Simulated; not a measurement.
# Si4O2N4, a composed functional: a self-consistent calculation at fixed positions

Program: an electronic-structure code (development build), plane waves with its own PAW datasets. The cell is strained, with displaced atoms. It was generated, and needn't be a real material.

## Input

Lengths are in Å, energies in eV and positions fractional. Keys for the starting density, mixing and convergence are left out.

```yaml
crystal:
  lattice:
    - [4.471176, 2.758362, 0.200287]
    - [4.539848, -2.86924, 0.143795]
    - [-0.188122, -0.049868, -4.868991]
  atoms:
    - { symbol: Si, position: [0.331345, 0.024489, 0.733898] }
    - { symbol: Si, position: [0.657548, 0.982338, 0.22961] }
    - { symbol: Si, position: [0.973872, 0.672936, 0.728938] }
    - { symbol: Si, position: [0.02401, 0.332763, 0.228232] }
    - { symbol: O, position: [0.223822, 0.77688, 0.779204] }
    - { symbol: O, position: [0.799419, 0.221149, 0.276697] }
    - { symbol: "N", position: [0.332185, 0.092768, 0.374818] }
    - { symbol: "N", position: [0.662344, 0.897814, 0.872211] }
    - { symbol: "N", position: [0.917096, 0.656295, 0.368365] }
    - { symbol: "N", position: [0.098556, 0.346197, 0.875693] }
kpoints:
  mp_grid: { grid: [4, 4, 4], shift: [0.0, 0.0, 0.5] }
magnetization:
  spin_polarized: false
scf:
  occupations: { method: fermi_dirac }
  lower_state_search: "off"
hamiltonian:
  pseudopotentials: { kind: paw }
  xc: { exchange: { rpw86: 0.38, pbe: 0.62 }, correlation: vwn5 }
basis:
  ecutwfc: 420
```

## Result

- Free energy: -5354.2003 eV per cell, -535.4200 eV per atom (its zero depends on the PAW datasets)
- Energy extrapolated to zero smearing: -5354.2003 eV per cell
- Valence electrons: 48
- k-points at the start of the run: 32
- Spin: not polarised

Electrons near each atom are the smooth valence density's integral over a sphere (radii in Å: Si 1.40, O 0.95, N 1.02). The spheres may overlap, only waves up to 11 Å⁻¹ are summed, and the values aren't ionic charges.

| Atom | Electrons |
|---|---|
| Si 1 | 5.71 |
| Si 2 | 5.24 |
| Si 3 | 5.85 |
| Si 4 | 6.30 |
| O 5 | 5.95 |
| O 6 | 5.97 |
| N 7 | 5.36 |
| N 8 | 5.42 |
| N 9 | 5.35 |
| N 10 | 5.31 |

Long-wave Fourier components of the smooth valence density, as its integral over the cell times exp(-iG·r), in electrons:

| h k l | d, Å | Re | Im |
|---|---|---|---|
| 0 0 1 | 4.857 | 0.25 | -0.11 |
| 0 1 0 | 4.825 | 6.31 | 0.23 |
| 1 0 0 | 4.714 | 7.47 | -0.70 |
| 1 1 0 | 4.494 | -10.2 | -0.67 |
| 1 0 -1 | 3.487 | -9.60 | 1.39 |
| 0 1 -1 | 3.463 | 9.74 | 0.06 |
| 1 1 -1 | 3.433 | 0.50 | 0.29 |
| 0 1 1 | 3.385 | -9.93 | 0.03 |
| 1 0 1 | 3.288 | 8.70 | -0.68 |
| 1 1 1 | 3.179 | -0.94 | 0.09 |
| 1 -1 0 | 2.813 | -8.76 | 0.59 |
| 1 2 0 | 2.673 | -5.67 | -0.61 |
| 2 1 0 | 2.617 | -4.30 | 0.32 |
| 1 -1 -1 | 2.457 | 3.86 | 8.16 |

This state isn't known to be the ground state.
